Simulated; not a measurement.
# BaGd2CoN5, PBE +U: a self-consistent calculation at fixed positions

Program: an electronic-structure code (development build), plane waves with its own PAW datasets. The cell is a known structure type with other elements put in, then strained and with its atoms displaced. It was generated, and needn't be a real material.

## Input

Lengths are in Å, energies in eV and positions fractional. Keys for the starting density, mixing and convergence are left out.

```yaml
crystal:
  lattice:
    - [-0.08788, 5.733392, 0.087994]
    - [3.733114, -0.056537, -0.058626]
    - [1.912966, 2.751184, -5.71131]
  atoms:
    - { symbol: Ba, position: [0.004543, 0.985844, 0.005085] }
    - { symbol: Gd, position: [0.738579, 0.213194, 0.546551] }
    - { symbol: Gd, position: [0.314325, 0.822418, 0.421423] }
    - { symbol: Co, position: [0.546999, 0.462965, 0.971912] }
    - { symbol: "N", position: [0.517655, 0.02291, 0.007344] }
    - { symbol: "N", position: [0.147714, 0.350983, 0.309734] }
    - { symbol: "N", position: [0.597258, 0.375449, 0.266345] }
    - { symbol: "N", position: [0.903349, 0.667918, 0.70336] }
    - { symbol: "N", position: [0.401361, 0.636498, 0.710464] }
kpoints:
  mp_grid: { grid: [4, 5, 3], shift: [0.5, 0.0, 0.0] }
magnetization:
  spin_polarized: true
scf:
  occupations: { method: methfessel_paxton, width: 0.0364 }
hamiltonian:
  pseudopotentials: { kind: paw }
  xc: pbe
  hubbard: { projectors: atomic, sites: [{ species: Gd, l: f, u_eff: 4.31 }] }
basis:
  ecutwfc: 420
```

## Result

- Free energy: -31661.6507 eV per cell, -3517.9612 eV per atom (its zero depends on the PAW datasets)
- Energy extrapolated to zero smearing: -31661.6507 eV per cell
- Valence electrons: 88
- k-points at the start of the run: 30
- Spin: collinear
- Total spin moment of the cell: about 11.5 μB

Electrons near each atom are the smooth valence density's integral over a sphere (radii in Å: Ba 1.40, Gd 1.40, Co 1.39, N 1.02). The spheres may overlap, only waves up to 11 Å⁻¹ are summed, and the values aren't ionic charges. The spin moments are the program's own, from other spheres that don't overlap.

| Atom | Electrons | Spin moment, μB |
|---|---|---|
| Ba 1 | 7.45 | -0.01 |
| Gd 2 | 16.01 | 6.76 |
| Gd 3 | 16.25 | 6.69 |
| Co 4 | 17.85 | -0.69 |
| N 5 | 5.03 | -0.27 |
| N 6 | 4.75 | -0.32 |
| N 7 | 4.80 | -0.23 |
| N 8 | 4.72 | -0.30 |
| N 9 | 4.75 | -0.23 |

Long-wave Fourier components of the smooth valence density, as its integral over the cell times exp(-iG·r), in electrons:

| h k l | d, Å | Re | Im |
|---|---|---|---|
| 0 0 1 | 5.722 | -5.45 | -0.52 |
| 1 0 0 | 5.186 | -19.8 | 4.67 |
| 1 0 1 | 5.063 | -18.5 | 4.47 |
| 0 1 1 | 3.579 | -12.3 | -5.57 |
| 0 1 0 | 3.515 | -6.36 | -3.68 |
| 1 0 -1 | 3.220 | 1.52 | 2.57 |
| 1 -1 0 | 3.170 | -8.24 | -5.92 |
| 1 0 2 | 3.132 | 2.02 | 0.85 |
| 1 1 1 | 3.084 | -7.05 | 6.16 |
| 2 0 1 | 2.865 | 24.2 | -8.89 |
| 0 0 2 | 2.861 | 20.3 | 6.05 |
| 1 -1 -1 | 2.824 | 27.6 | -11.2 |
| 1 1 2 | 2.726 | 29.2 | 0.69 |
| 1 -1 1 | 2.724 | 26.7 | -5.19 |

This state isn't known to be the ground state.
